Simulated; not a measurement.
# I4, PBE0 with spin-orbit coupling: a self-consistent calculation at fixed positions

Program: an electronic-structure code (development build), plane waves with its own PAW datasets. The cell is a known structure type with other elements put in, then strained and with its atoms displaced. It was generated, and needn't be a real material.

## Input

Lengths are in Å, energies in eV and positions fractional. Keys for the starting density, mixing and convergence are left out.

```yaml
crystal:
  lattice:
    - [3.668662, 2.518474, -0.010664]
    - [3.604141, -2.423636, -0.015176]
    - [0.034207, -0.008779, -9.524804]
  atoms:
    - { symbol: I, position: [0.151251, 0.845781, 0.882769] }
    - { symbol: I, position: [0.32976, 0.667171, 0.404031] }
    - { symbol: I, position: [0.86184, 0.173387, 0.104445] }
    - { symbol: I, position: [0.683878, 0.359374, 0.601933] }
kpoints:
  mp_grid: { grid: [3, 3, 1], shift: [0, 0, 0] }
magnetization:
  noncollinear: true
  spin_orbit: true
scf:
  occupations: { method: fermi_dirac }
hamiltonian:
  pseudopotentials: { kind: paw_fr }
  xc: pbe0
basis:
  ecutwfc: 420
```

## Result

The hybrid ran on the mesh above. Its free energy and density were then corrected to a 4×5×2 mesh, by adding the change that a PBE run showed between the two meshes.

- Free energy: -30057.4624 eV per cell, -7514.3656 eV per atom (its zero depends on the PAW datasets)
- Valence electrons: 68
- k-points at the start of the run: 5
- Spin: spinor wavefunctions, with every site's spin moment under 0.01 μB

Electrons near each atom are the smooth valence density's integral over a sphere (radii in Å: I 1.40). The spheres may overlap, only waves up to 11 Å⁻¹ are summed, and the values aren't ionic charges.

| Atom | Electrons |
|---|---|
| I 1 | 15.05 |
| I 2 | 15.12 |
| I 3 | 15.05 |
| I 4 | 15.12 |

Long-wave Fourier components of the smooth valence density, as its integral over the cell times exp(-iG·r), in electrons:

| h k l | d, Å | Re | Im |
|---|---|---|---|
| 0 0 1 | 9.525 | -1.46 | 1.47 |
| 0 0 2 | 4.762 | 13.5 | 0.06 |
| 1 0 0 | 4.137 | 4.26 | -0.16 |
| 0 1 0 | 4.038 | -1.26 | 0.41 |
| 1 0 1 | 3.798 | 19.4 | 0.23 |
| 1 0 -1 | 3.791 | 20.2 | -0.44 |
| 0 1 1 | 3.725 | 18.4 | -2.19 |
| 0 1 -1 | 3.710 | 21.7 | -2.20 |
| 1 1 0 | 3.635 | 45.5 | -5.19 |
| 1 1 1 | 3.405 | -0.65 | 1.37 |
| 1 1 -1 | 3.388 | -1.18 | -0.51 |
| 0 0 3 | 3.175 | -4.35 | -1.62 |
| 1 0 2 | 3.127 | 33.3 | -0.49 |
| 1 0 -2 | 3.119 | -34.4 | 1.82 |

This state isn't known to be the ground state.
